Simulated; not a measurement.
# C2NH6F, PBE: a self-consistent calculation at fixed positions

Program: an electronic-structure code (development build), plane waves with its own PAW datasets. The system is an isolated atom, molecule or cluster in a periodic box.

## Input

Lengths are in Å, energies in eV and positions fractional. Keys for the starting density, mixing and convergence are left out.

```yaml
crystal:
  lattice:
    - [13.290822, 0.0, 0.0]
    - [0.0, 13.428157, 0.0]
    - [0.0, 0.0, 13.675164]
  atoms:
    - { symbol: C, position: [0.479507047, 0.459408136, 0.435322948] }
    - { symbol: C, position: [0.46915972, 0.541050542, 0.514782703] }
    - { symbol: "N", position: [0.536500217, 0.516555829, 0.596286476] }
    - { symbol: H, position: [0.543013444, 0.477442768, 0.39274223] }
    - { symbol: H, position: [0.485487292, 0.387965424, 0.470469519] }
    - { symbol: F, position: [0.395819557, 0.462129774, 0.380957816] }
    - { symbol: H, position: [0.489936383, 0.612034576, 0.48620483] }
    - { symbol: H, position: [0.391974292, 0.543030908, 0.540458963] }
    - { symbol: H, position: [0.517805081, 0.44596851, 0.619042184] }
    - { symbol: H, position: [0.608025708, 0.510230069, 0.566666103] }
kpoints:
  mp_grid: { grid: [1, 1, 1], shift: [0.0, 0.0, 0.0] }
magnetization:
  spin_polarized: false
scf:
  occupations: { method: gaussian, width: 0.0169 }
  lower_state_search: "off"
hamiltonian:
  pseudopotentials: { kind: paw }
  xc: pbe
basis:
  ecutwfc: 420
```

## Result

- Free energy: -1789.8910 eV per cell, -178.9891 eV per atom (its zero depends on the PAW datasets)
- Energy extrapolated to zero smearing: -1789.8910 eV per cell
- Valence electrons: 26
- k-points at the start of the run: 1
- Spin: not polarised

Electrons near each atom are the smooth valence density's integral over a sphere (radii in Å: C 1.06, N 1.02, H 0.66, F 0.96). The spheres may overlap, only waves up to 11 Å⁻¹ are summed, and the values aren't ionic charges.

| Atom | Electrons |
|---|---|
| C 1 | 5.06 |
| C 2 | 4.75 |
| N 3 | 5.43 |
| H 4 | 0.94 |
| H 5 | 0.91 |
| F 6 | 6.87 |
| H 7 | 0.92 |
| H 8 | 0.89 |
| H 9 | 0.95 |
| H 10 | 0.94 |

Long-wave Fourier components of the smooth valence density, as the integral over the cell of the density times exp(-iG·r), in electrons:

| h k l | d, Å | Re | Im |
|---|---|---|---|
| 0 0 1 | 13.675 | -21.7 | -2.65 |
| 0 1 0 | 13.428 | -24.4 | -1.17 |
| 1 0 0 | 13.291 | -23.3 | -4.22 |
| 0 1 1 | 9.581 | 18.3 | 3.12 |
| 0 1 -1 | 9.581 | 22.3 | -1.78 |
| 1 0 1 | 9.531 | 15.8 | 5.09 |
| 1 0 -1 | 9.531 | 23.3 | 1.48 |
| 1 1 0 | 9.446 | 20.9 | 4.85 |
| 1 -1 0 | 9.446 | 22.7 | 3.05 |
| 1 1 1 | 7.772 | -12.5 | -4.52 |
| 1 1 -1 | 7.772 | -22.9 | -2.61 |
| 1 -1 1 | 7.772 | -17.0 | -4.91 |
| 1 -1 -1 | 7.772 | -20.7 | -0.25 |
| 0 0 2 | 6.838 | 11.3 | 3.61 |

This state isn't known to be the ground state.
